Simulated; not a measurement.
# Pd2Cd2Br12Cs4, r2SCAN: a self-consistent calculation at fixed positions

Program: an electronic-structure code (development build), plane waves with its own PAW datasets. The cell is a slab in vacuum. It was generated, and needn't be a real material.

## Input

Lengths are in Å, energies in eV and positions fractional. Keys for the starting density, mixing and convergence are left out.

```yaml
crystal:
  lattice:
    - [7.880063, 0.0, 0.0]
    - [-0.434293, 7.95025, 0.0]
    - [0.0, 0.0, 19.944528]
  atoms:
    - { symbol: Pd, position: [0.110152, 0.889356, 0.059021], spin: 1.0 }
    - { symbol: Pd, position: [0.606726, 0.397743, 0.349463], spin: 1.0 }
    - { symbol: Cd, position: [0.590683, 0.398109, 0.058682], spin: 0.0 }
    - { symbol: Cd, position: [0.11846, 0.885152, 0.343669], spin: 0.0 }
    - { symbol: Br, position: [0.605745, 0.390796, 0.180573], spin: 0.0 }
    - { symbol: Br, position: [0.110784, 0.891144, 0.463521], spin: 0.0 }
    - { symbol: Br, position: [0.100804, 0.896589, 0.223609], spin: 0.0 }
    - { symbol: Br, position: [0.607968, 0.387069, 0.509184], spin: 0.0 }
    - { symbol: Cs, position: [0.103175, 0.386373, 0.205178], spin: 0.0 }
    - { symbol: Cs, position: [0.616895, 0.900089, 0.486564], spin: 0.0 }
    - { symbol: Cs, position: [0.60539, 0.886246, 0.199976], spin: 0.0 }
    - { symbol: Cs, position: [0.105715, 0.38016, 0.488216], spin: 0.0 }
    - { symbol: Br, position: [0.320071, 0.108339, 0.06131], spin: 0.0 }
    - { symbol: Br, position: [0.815199, 0.605681, 0.346058], spin: 0.0 }
    - { symbol: Br, position: [0.321525, 0.673885, 0.059885], spin: 0.0 }
    - { symbol: Br, position: [0.822636, 0.171296, 0.342727], spin: 0.0 }
    - { symbol: Br, position: [0.899513, 0.680113, 0.060286], spin: 0.0 }
    - { symbol: Br, position: [0.389024, 0.166708, 0.345594], spin: 0.0 }
    - { symbol: Br, position: [0.886829, 0.102865, 0.061539], spin: 0.0 }
    - { symbol: Br, position: [0.393172, 0.610606, 0.34596], spin: 0.0 }
kpoints:
  mp_grid: { grid: [3, 3, 1], shift: [0.0, 0.0, 0.0] }
magnetization:
  spin_polarized: true
scf:
  occupations: { method: fermi_dirac, width: 0.1186 }
hamiltonian:
  pseudopotentials: { kind: paw }
  xc: r2scan
basis:
  ecutwfc: 500
```

## Result

- Free energy: -86787.5256 eV per cell, -4339.3763 eV per atom (its zero depends on the PAW datasets)
- Energy extrapolated to zero smearing: -86787.4670 eV per cell
- Valence electrons: 196
- k-points at the start of the run: 5
- Spin: collinear, with every site's spin moment under 0.01 μB

Electrons near each atom are the smooth valence density's integral over a sphere (radii in Å: Pd 1.40, Cd 1.40, Br 1.40, Cs 1.40). The spheres may overlap, only waves up to 11 Å⁻¹ are summed, and the values aren't ionic charges.

| Atom | Electrons |
|---|---|
| Pd 1 | 17.43 |
| Pd 2 | 17.35 |
| Cd 3 | 18.47 |
| Cd 4 | 18.73 |
| Br 5 | 6.11 |
| Br 6 | 6.17 |
| Br 7 | 6.14 |
| Br 8 | 6.05 |
| Cs 9 | 6.67 |
| Cs 10 | 6.66 |
| Cs 11 | 6.67 |
| Cs 12 | 6.66 |
| Br 13 | 6.18 |
| Br 14 | 6.24 |
| Br 15 | 6.10 |
| Br 16 | 6.08 |
| Br 17 | 6.21 |
| Br 18 | 6.14 |
| Br 19 | 6.07 |
| Br 20 | 6.12 |

Long-wave Fourier components of the smooth valence density, as its integral over the cell times exp(-iG·r), in electrons:

| h k l | d, Å | Re | Im |
|---|---|---|---|
| 0 0 1 | 19.945 | 2.04 | -110 |
| 0 0 2 | 9.972 | 27.9 | 4.52 |
| 0 1 0 | 7.950 | -0.06 | 1.18 |
| 1 0 0 | 7.868 | -1.90 | -2.25 |
| 0 1 1 | 7.385 | 4.72 | 3.10 |
| 0 1 -1 | 7.385 | 1.13 | 4.54 |
| 1 0 1 | 7.319 | 0.99 | -3.99 |
| 1 0 -1 | 7.319 | 4.71 | -4.43 |
| 0 0 3 | 6.648 | 38.1 | -56.5 |
| 0 1 2 | 6.216 | -0.68 | -0.17 |
| 0 1 -2 | 6.216 | 0.93 | 0.03 |
| 1 0 2 | 6.177 | -0.69 | -0.91 |
| 1 0 -2 | 6.177 | -0.71 | -0.92 |
| 1 -1 0 | 5.752 | 15.4 | -63.1 |

This state isn't known to be the ground state.
